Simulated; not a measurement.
# CoSe4SnCu2, a composed functional: a self-consistent calculation at fixed positions

Program: an electronic-structure code (development build), plane waves with its own PAW datasets. The cell is strained, with displaced atoms. It was generated, and needn't be a real material.

## Input

Lengths are in Å, energies in eV and positions fractional. Keys for the starting density, mixing and convergence are left out.

```yaml
crystal:
  lattice:
    - [0.094392, 5.681568, 0.010725]
    - [5.487159, 0.094392, -0.004526]
    - [2.795294, 2.877275, -5.869967]
  atoms:
    - { symbol: Co, position: [0.002367, 0.010516, 0.002031] }
    - { symbol: Se, position: [0.362862, 0.398378, 0.745059] }
    - { symbol: Se, position: [0.646544, 0.099458, 0.276143] }
    - { symbol: Se, position: [0.86709, 0.866387, 0.759423] }
    - { symbol: Se, position: [0.124201, 0.62505, 0.217631] }
    - { symbol: Sn, position: [0.479325, 0.543596, 0.033921] }
    - { symbol: Cu, position: [0.733154, 0.229869, 0.552224] }
    - { symbol: Cu, position: [0.22036, 0.714299, 0.546926] }
kpoints:
  mp_grid: { grid: [2, 3, 2], shift: [0, 0, 0] }
magnetization:
  spin_polarized: false
scf:
  occupations: { method: fermi_dirac }
hamiltonian:
  pseudopotentials: { kind: paw }
  xc:
    exchange: pbe
    correlation: pbe
    exx: { coeff: 0.133, omega: 0.198 }
basis:
  ecutwfc: 420
```

## Result

The hybrid ran on the mesh above. Its free energy and density were then corrected to a 4×4×3 mesh, by adding the change that a PBE run showed between the two meshes.

- Free energy: -46277.6333 eV per cell, -5784.7042 eV per atom (its zero depends on the PAW datasets)
- Valence electrons: 133
- k-points at the start of the run: 8
- Spin: not polarised

Electrons near each atom are the smooth valence density's integral over a sphere (radii in Å: Co 1.39, Se 1.40, Sn 1.40, Cu 1.40). The spheres may overlap, only waves up to 11 Å⁻¹ are summed, and the values aren't ionic charges.

| Atom | Electrons |
|---|---|
| Co 1 | 16.52 |
| Se 2 | 15.26 |
| Se 3 | 15.00 |
| Se 4 | 15.27 |
| Se 5 | 15.58 |
| Sn 6 | 12.72 |
| Cu 7 | 18.59 |
| Cu 8 | 18.71 |

Long-wave Fourier components of the smooth valence density, as its integral over the cell times exp(-iG·r), in electrons:

| h k l | d, Å | Re | Im |
|---|---|---|---|
| 0 0 1 | 5.873 | -5.46 | 8.55 |
| 1 0 0 | 5.120 | 7.13 | -0.45 |
| 1 0 1 | 5.105 | 7.91 | -3.13 |
| 0 1 1 | 4.973 | 4.16 | 4.42 |
| 0 1 0 | 4.966 | 2.33 | 5.36 |
| 1 1 1 | 4.014 | -9.25 | -4.29 |
| 1 -1 0 | 3.880 | -9.01 | 11.8 |
| 1 1 0 | 3.316 | 49.7 | 53.5 |
| 1 1 2 | 3.312 | 50.2 | -59.7 |
| 1 -1 -1 | 3.243 | 47.9 | -30.9 |
| 1 -1 1 | 3.232 | 50.4 | 35.8 |
| 1 0 -1 | 3.229 | 6.57 | -4.61 |
| 1 0 2 | 3.218 | -1.93 | -4.05 |
| 0 1 2 | 3.189 | 8.36 | 10.2 |

This state isn't known to be the ground state.
